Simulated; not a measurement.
# Cu3I3, a composed functional: a self-consistent calculation at fixed positions

Program: an electronic-structure code (development build), plane waves with its own PAW datasets. The cell is a slab in vacuum. It was generated, and needn't be a real material.

## Input

Lengths are in Å, energies in eV and positions fractional. Keys for the starting density, mixing and convergence are left out.

```yaml
crystal:
  lattice:
    - [4.298505, 0.0, 0.0]
    - [2.192353, 3.657631, 0.0]
    - [0.0, 0.0, 24.86461766]
  atoms:
    - { symbol: Cu, position: [0.451674, 0.447763, 0.37327195] }
    - { symbol: Cu, position: [0.805406, 0.745451, 0.51346614] }
    - { symbol: Cu, position: [0.149791, 0.066442, 0.65814878] }
    - { symbol: I, position: [0.117359, 0.128998, 0.34185123] }
    - { symbol: I, position: [0.479936, 0.428983, 0.47808297] }
    - { symbol: I, position: [0.801423, 0.748107, 0.62030214] }
kpoints:
  mp_grid: { grid: [5, 5, 1], shift: [0.0, 0.0, 0.0] }
magnetization:
  spin_polarized: false
scf:
  occupations: { method: gaussian, width: 0.1016 }
  lower_state_search: "off"
hamiltonian:
  pseudopotentials: { kind: paw }
  xc: { exchange: r2scan, correlation: pbesol }
efield:
  axis: 3
  dipole_correction: true
basis:
  ecutwfc: 500
```

## Result

- Free energy: -42521.3157 eV per cell, -7086.8860 eV per atom (its zero depends on the PAW datasets)
- Energy extrapolated to zero smearing: -42521.3131 eV per cell
- Valence electrons: 108
- k-points at the start of the run: 13
- Spin: not polarised

Electrons near each atom are the smooth valence density's integral over a sphere (radii in Å: Cu 1.40, I 1.40). The spheres may overlap, only waves up to 11 Å⁻¹ are summed, and the values aren't ionic charges.

| Atom | Electrons |
|---|---|
| Cu 1 | 18.49 |
| Cu 2 | 18.44 |
| Cu 3 | 18.27 |
| I 4 | 15.21 |
| I 5 | 15.22 |
| I 6 | 15.19 |

Long-wave Fourier components of the smooth valence density, as its integral over the cell times exp(-iG·r), in electrons:

| h k l | d, Å | Re | Im |
|---|---|---|---|
| 0 0 1 | 24.865 | -80.5 | -1.00 |
| 0 0 2 | 12.432 | 20.5 | 1.57 |
| 0 0 3 | 8.288 | 24.9 | -1.73 |
| 0 0 4 | 6.216 | -25.0 | 1.48 |
| 0 0 5 | 4.973 | -11.5 | -0.41 |
| 0 0 6 | 4.144 | 49.2 | -1.44 |
| 1 1 0 | 3.725 | 0.03 | -2.98 |
| 1 0 0 | 3.687 | 0.39 | -0.89 |
| 1 1 1 | 3.684 | 10.0 | -22.4 |
| 1 1 -1 | 3.684 | -5.23 | 11.3 |
| 0 1 0 | 3.658 | -3.59 | 2.42 |
| 1 0 1 | 3.647 | -4.25 | 8.96 |
| 1 0 -1 | 3.647 | 12.6 | -22.6 |
| 0 1 1 | 3.619 | -6.27 | 9.68 |

This state isn't known to be the ground state.
